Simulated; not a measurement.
# Eu2Cr2O8Sn, PBEsol: a self-consistent calculation at fixed positions

Program: an electronic-structure code (development build), plane waves with its own PAW datasets. The cell is a crystal's, with a point defect. It was generated, and needn't be a real material.

## Input

Lengths are in Å, energies in eV and positions fractional. Keys for the starting density, mixing and convergence are left out.

```yaml
crystal:
  lattice:
    - [-3.840912, 3.889794, 3.368942]
    - [3.914233, -3.843478, 3.399757]
    - [3.782854, 3.785421, -3.316093]
  atoms:
    - { symbol: Eu, position: [0.999175, 0.999687, 0.988329] }
    - { symbol: Eu, position: [0.762672, 0.275811, 0.513386] }
    - { symbol: Cr, position: [0.497038, 0.49245, 0.0025] }
    - { symbol: Cr, position: [0.215003, 0.691076, 0.475015] }
    - { symbol: O, position: [0.517182, 0.352745, 0.195391] }
    - { symbol: O, position: [0.069602, 0.396892, 0.306298] }
    - { symbol: O, position: [0.173246, 0.337106, 0.830878] }
    - { symbol: O, position: [0.074503, 0.769354, 0.673312] }
    - { symbol: O, position: [0.232986, 0.918511, 0.322063] }
    - { symbol: O, position: [0.678565, 0.494467, 0.8151] }
    - { symbol: O, position: [0.599684, 0.908087, 0.681258] }
    - { symbol: O, position: [0.662395, 0.855658, 0.169595] }
    - { symbol: Sn, position: [0.325586, 0.459186, 0.579767] }
kpoints:
  mp_grid: { grid: [4, 4, 4], shift: [0.5, 0.0, 0.0] }
magnetization:
  spin_polarized: false
scf:
  occupations: { method: fermi_dirac, width: 0.0399 }
  lower_state_search: "off"
hamiltonian:
  pseudopotentials: { kind: paw }
  xc: pbesol
total_charge: 1
basis:
  ecutwfc: 420
```

## Result

- Free energy: -34458.0469 eV per cell, -2650.6190 eV per atom (its zero depends on the PAW datasets)
- Energy extrapolated to zero smearing: -34457.7841 eV per cell
- Valence electrons: 123
- k-points at the start of the run: 32
- Spin: not polarised

Electrons near each atom are the smooth valence density's integral over a sphere (radii in Å: Eu 1.40, Cr 1.40, O 0.95, Sn 1.40). The spheres may overlap, only waves up to 11 Å⁻¹ are summed, and the values aren't ionic charges.

| Atom | Electrons |
|---|---|
| Eu 1 | 14.55 |
| Eu 2 | 14.57 |
| Cr 3 | 15.29 |
| Cr 4 | 15.75 |
| O 5 | 5.60 |
| O 6 | 6.04 |
| O 7 | 5.70 |
| O 8 | 5.53 |
| O 9 | 5.45 |
| O 10 | 5.60 |
| O 11 | 5.50 |
| O 12 | 5.47 |
| Sn 13 | 13.07 |

Long-wave Fourier components of the smooth valence density, as its integral over the cell times exp(-iG·r), in electrons:

| h k l | d, Å | Re | Im |
|---|---|---|---|
| 1 -1 0 | 5.476 | 8.88 | 8.66 |
| 0 0 1 | 5.393 | -9.64 | 5.21 |
| 0 1 0 | 5.138 | -17.9 | -2.36 |
| 1 0 0 | 5.111 | -2.11 | -9.89 |
| 0 1 -1 | 5.041 | 11.5 | 5.00 |
| 1 0 -1 | 5.027 | -1.34 | 10.4 |
| 1 -1 -1 | 3.848 | 47.8 | -10.7 |
| 1 -1 1 | 3.837 | 42.2 | -0.02 |
| 1 1 -1 | 3.384 | 2.85 | -9.82 |
| 1 -2 0 | 3.098 | -7.10 | 2.69 |
| 0 1 1 | 3.083 | 7.29 | -7.21 |
| 2 -1 0 | 3.081 | -5.00 | -3.22 |
| 1 0 1 | 3.075 | -5.08 | 10.8 |
| 1 -2 1 | 3.074 | -3.35 | -2.45 |

This state isn't known to be the ground state.
